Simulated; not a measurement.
# Zn4Br4S4Cu4, a composed functional: a self-consistent calculation at fixed positions

Program: an electronic-structure code (development build), plane waves with its own PAW datasets. The cell is a known structure type with other elements put in, then strained and with its atoms displaced. It was generated, and needn't be a real material.

## Input

Lengths are in Å, energies in eV and positions fractional. Keys for the starting density, mixing and convergence are left out.

```yaml
crystal:
  lattice:
    - [9.587694, -0.040964, -0.204904]
    - [-0.037587, 8.350309, 0.010358]
    - [-0.084714, 0.004667, 3.941814]
  atoms:
    - { symbol: Zn, position: [0.260627, 0.232761, 0.45194] }
    - { symbol: Zn, position: [0.746994, 0.783697, 0.468188] }
    - { symbol: Br, position: [0.256664, 0.997315, 0.013658] }
    - { symbol: Br, position: [0.747885, 0.997785, 0.0481] }
    - { symbol: Zn, position: [0.505429, 0.521587, 0.528391] }
    - { symbol: Zn, position: [0.995095, 0.503825, 0.491167] }
    - { symbol: S, position: [0.485501, 0.23619, 0.494552] }
    - { symbol: S, position: [0.498213, 0.743436, 0.517426] }
    - { symbol: S, position: [0.984652, 0.727324, 0.538033] }
    - { symbol: S, position: [0.0186, 0.230624, 0.57949] }
    - { symbol: Br, position: [0.234681, 0.530359, 0.004944] }
    - { symbol: Br, position: [0.747945, 0.482252, 0.01645] }
    - { symbol: Cu, position: [0.575792, 0.207762, 0.985887] }
    - { symbol: Cu, position: [0.4213, 0.823222, 0.020685] }
    - { symbol: Cu, position: [0.078397, 0.79746, 0.942084] }
    - { symbol: Cu, position: [0.929775, 0.204591, 0.022592] }
kpoints:
  mp_grid: { grid: [2, 2, 5], shift: [0.5, 0.0, 0.5] }
magnetization:
  spin_polarized: false
scf:
  occupations: { method: fermi_dirac }
  lower_state_search: "off"
hamiltonian:
  pseudopotentials: { kind: paw }
  xc:
    exchange: { pbe: { weight: 1.0, kappa: 0.569, mu: 0.2442 } }
    correlation: pbe
basis:
  ecutwfc: 420
```

## Result

- Free energy: -54601.7261 eV per cell, -3412.6079 eV per atom (its zero depends on the PAW datasets)
- Energy extrapolated to zero smearing: -54601.7259 eV per cell
- Valence electrons: 176
- k-points at the start of the run: 10
- Spin: not polarised

Electrons near each atom are the smooth valence density's integral over a sphere (radii in Å: Zn 1.40, Br 1.40, S 1.32, Cu 1.40). The spheres may overlap, only waves up to 11 Å⁻¹ are summed, and the values aren't ionic charges.

| Atom | Electrons |
|---|---|
| Zn 1 | 11.29 |
| Zn 2 | 11.20 |
| Br 3 | 6.34 |
| Br 4 | 6.19 |
| Zn 5 | 11.73 |
| Zn 6 | 11.74 |
| S 7 | 5.64 |
| S 8 | 5.91 |
| S 9 | 6.19 |
| S 10 | 5.66 |
| Br 11 | 6.07 |
| Br 12 | 6.07 |
| Cu 13 | 18.79 |
| Cu 14 | 18.94 |
| Cu 15 | 18.98 |
| Cu 16 | 18.84 |

Long-wave Fourier components of the smooth valence density, as its integral over the cell times exp(-iG·r), in electrons:

| h k l | d, Å | Re | Im |
|---|---|---|---|
| 1 0 0 | 9.581 | -0.50 | -1.05 |
| 0 1 0 | 8.350 | 4.74 | 0.97 |
| 1 -1 0 | 6.322 | -12.9 | -1.96 |
| 1 1 0 | 6.268 | 6.28 | -1.63 |
| 2 0 0 | 4.790 | 36.8 | 0.16 |
| 0 2 0 | 4.175 | -48.8 | 0.40 |
| 2 -1 0 | 4.171 | -11.0 | 4.46 |
| 2 1 0 | 4.140 | -9.31 | 2.11 |
| 0 0 1 | 3.939 | 27.8 | 0.12 |
| 1 -2 0 | 3.840 | -11.1 | 3.51 |
| 1 2 0 | 3.815 | 7.81 | -2.31 |
| 1 0 -1 | 3.699 | -1.68 | -5.03 |
| 1 0 1 | 3.590 | 2.78 | 2.66 |
| 0 1 1 | 3.566 | 29.4 | -5.63 |

This state isn't known to be the ground state.
